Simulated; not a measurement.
# Sm2S4Li2, PBE: a self-consistent calculation at fixed positions

Program: an electronic-structure code (development build), plane waves with its own PAW datasets. The cell is a known structure type with other elements put in, at an estimated volume. It was generated, and needn't be a real material.

## Input

Lengths are in Å, energies in eV and positions fractional. Keys for the starting density, mixing and convergence are left out.

```yaml
crystal:
  lattice:
    - [1.91216449, 3.31196814, 0.0]
    - [5.73649148, -3.31196814, 0.0]
    - [0.0, -2.2079758, 6.33042804]
  atoms:
    - { symbol: Sm, position: [0.0, 0.0, 0.0] }
    - { symbol: Sm, position: [0.5, 0.5, 0.0] }
    - { symbol: S, position: [0.3885, 0.8705, 0.777] }
    - { symbol: S, position: [0.8885, 0.3705, 0.777] }
    - { symbol: S, position: [0.1115, 0.6295, 0.223] }
    - { symbol: S, position: [0.6115, 0.1295, 0.223] }
    - { symbol: Li, position: [0.25, 0.25, 0.5] }
    - { symbol: Li, position: [0.75, 0.75, 0.5] }
kpoints:
  mp_grid: { grid: [5, 3, 3], shift: [0.0, 0.0, 0.5] }
magnetization:
  spin_polarized: true
scf:
  occupations: { method: fermi_dirac }
hamiltonian:
  pseudopotentials: { kind: paw }
  xc: pbe
basis:
  ecutwfc: 420
```

## Result

- Free energy: -20518.8423 eV per cell, -2564.8553 eV per atom (its zero depends on the PAW datasets)
- Energy extrapolated to zero smearing: -20518.6503 eV per cell
- Valence electrons: 62
- k-points at the start of the run: 23
- Spin: collinear
- Total spin moment of the cell: about 10.0 μB

Electrons near each atom are the smooth valence density's integral over a sphere (radii in Å: Sm 1.40, S 1.32, Li 1.40). The spheres may overlap, only waves up to 11 Å⁻¹ are summed, and the values aren't ionic charges. The spin moments are the program's own, from other spheres that don't overlap.

| Atom | Electrons | Spin moment, μB |
|---|---|---|
| Sm 1 | 13.96 | 5.11 |
| Sm 2 | 13.96 | 5.11 |
| S 3 | 5.48 | -0.12 |
| S 4 | 5.48 | -0.12 |
| S 5 | 5.48 | -0.12 |
| S 6 | 5.48 | -0.12 |
| Li 7 | 2.43 | -0.01 |
| Li 8 | 2.43 | -0.01 |

Long-wave Fourier components of the smooth valence density, as its integral over the cell times exp(-iG·r), in electrons:

| h k l | d, Å | Re | Im |
|---|---|---|---|
| 0 0 1 | 6.330 | 25.5 | 0.00 |
| 1 1 0 | 3.263 | 14.2 | 0.00 |
| 1 -1 -1 | 3.263 | 14.2 | 0.00 |
| 0 2 0 | 3.263 | 14.2 | 0.00 |
| 0 0 2 | 3.165 | 11.0 | 0.00 |
| 1 -1 0 | 3.127 | 10.3 | 0.00 |
| 1 1 -1 | 3.127 | 10.3 | 0.00 |
| 0 2 1 | 3.127 | 10.3 | 0.00 |
| 1 -1 -2 | 2.716 | 27.8 | 0.00 |
| 1 1 1 | 2.716 | 27.8 | 0.00 |
| 0 2 -1 | 2.716 | 27.8 | 0.00 |
| 1 1 -2 | 2.496 | 8.77 | 0.00 |
| 1 -1 1 | 2.496 | 8.76 | 0.00 |
| 0 2 2 | 2.496 | 8.77 | 0.00 |

This state isn't known to be the ground state. An open f shell has many self-consistent states, and a run often ends in a higher one.
